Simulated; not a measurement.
# Tl2CdInSb4, r2SCAN: a self-consistent calculation at fixed positions

Program: an electronic-structure code (development build), plane waves with its own PAW datasets. The cell is a known structure type with other elements put in, at an estimated volume. It was generated, and needn't be a real material.

## Input

Lengths are in Å, energies in eV and positions fractional. Keys for the starting density, mixing and convergence are left out.

```yaml
crystal:
  lattice:
    - [-4.113706, 4.113706, 3.473278]
    - [4.113706, -4.113706, 3.473278]
    - [4.113706, 4.113706, -3.473278]
  atoms:
    - { symbol: Tl, position: [0.5, 0.0, 0.5] }
    - { symbol: Tl, position: [0.0, 0.5, 0.5] }
    - { symbol: Cd, position: [0.5, 0.5, 0.0] }
    - { symbol: In, position: [0.0, 0.0, 0.0] }
    - { symbol: Sb, position: [0.94972, 0.94972, 0.34988] }
    - { symbol: Sb, position: [0.05028, 0.40016, 0.0] }
    - { symbol: Sb, position: [0.59984, 0.59984, 0.65012] }
    - { symbol: Sb, position: [0.40016, 0.05028, 0.0] }
kpoints:
  mp_grid: { grid: [4, 4, 3], shift: [0.5, 0.5, 0.5] }
magnetization:
  spin_polarized: false
scf:
  occupations: { method: methfessel_paxton, width: 0.242 }
  lower_state_search: "off"
hamiltonian:
  pseudopotentials: { kind: paw }
  xc: r2scan
basis:
  ecutwfc: 500
```

## Result

- Free energy: -62790.5251 eV per cell, -7848.8156 eV per atom (its zero depends on the PAW datasets)
- Energy extrapolated to zero smearing: -62790.5231 eV per cell
- Valence electrons: 119
- k-points at the start of the run: 16
- Spin: not polarised

Electrons near each atom are the smooth valence density's integral over a sphere (radii in Å: Tl 1.40, Cd 1.40, In 1.40, Sb 1.40). The spheres may overlap, only waves up to 11 Å⁻¹ are summed, and the values aren't ionic charges.

| Atom | Electrons |
|---|---|
| Tl 1 | 11.20 |
| Tl 2 | 11.20 |
| Cd 3 | 18.83 |
| In 4 | 11.93 |
| Sb 5 | 13.11 |
| Sb 6 | 13.11 |
| Sb 7 | 13.11 |
| Sb 8 | 13.11 |

Long-wave Fourier components of the smooth valence density, as its integral over the cell times exp(-iG·r), in electrons:

| h k l | d, Å | Re | Im |
|---|---|---|---|
| 0 0 1 | 5.818 | 17.8 | 0.00 |
| 1 -1 0 | 5.818 | 17.8 | 0.00 |
| 0 1 0 | 5.308 | -3.21 | 0.00 |
| 0 1 -1 | 5.308 | -3.21 | 0.00 |
| 1 0 0 | 5.308 | -3.21 | 0.00 |
| 1 0 -1 | 5.308 | -3.21 | 0.00 |
| 1 -1 1 | 4.114 | 17.5 | 0.00 |
| 1 -1 -1 | 4.114 | 17.5 | 0.00 |
| 1 1 -1 | 3.473 | 1.42 | 0.00 |
| 0 1 1 | 3.252 | -7.62 | -26.9 |
| 0 1 -2 | 3.252 | -7.62 | -26.9 |
| 1 0 1 | 3.252 | -7.62 | -26.9 |
| 1 0 -2 | 3.252 | -7.62 | -26.9 |
| 1 -2 0 | 3.252 | -7.62 | -26.9 |

This state isn't known to be the ground state.
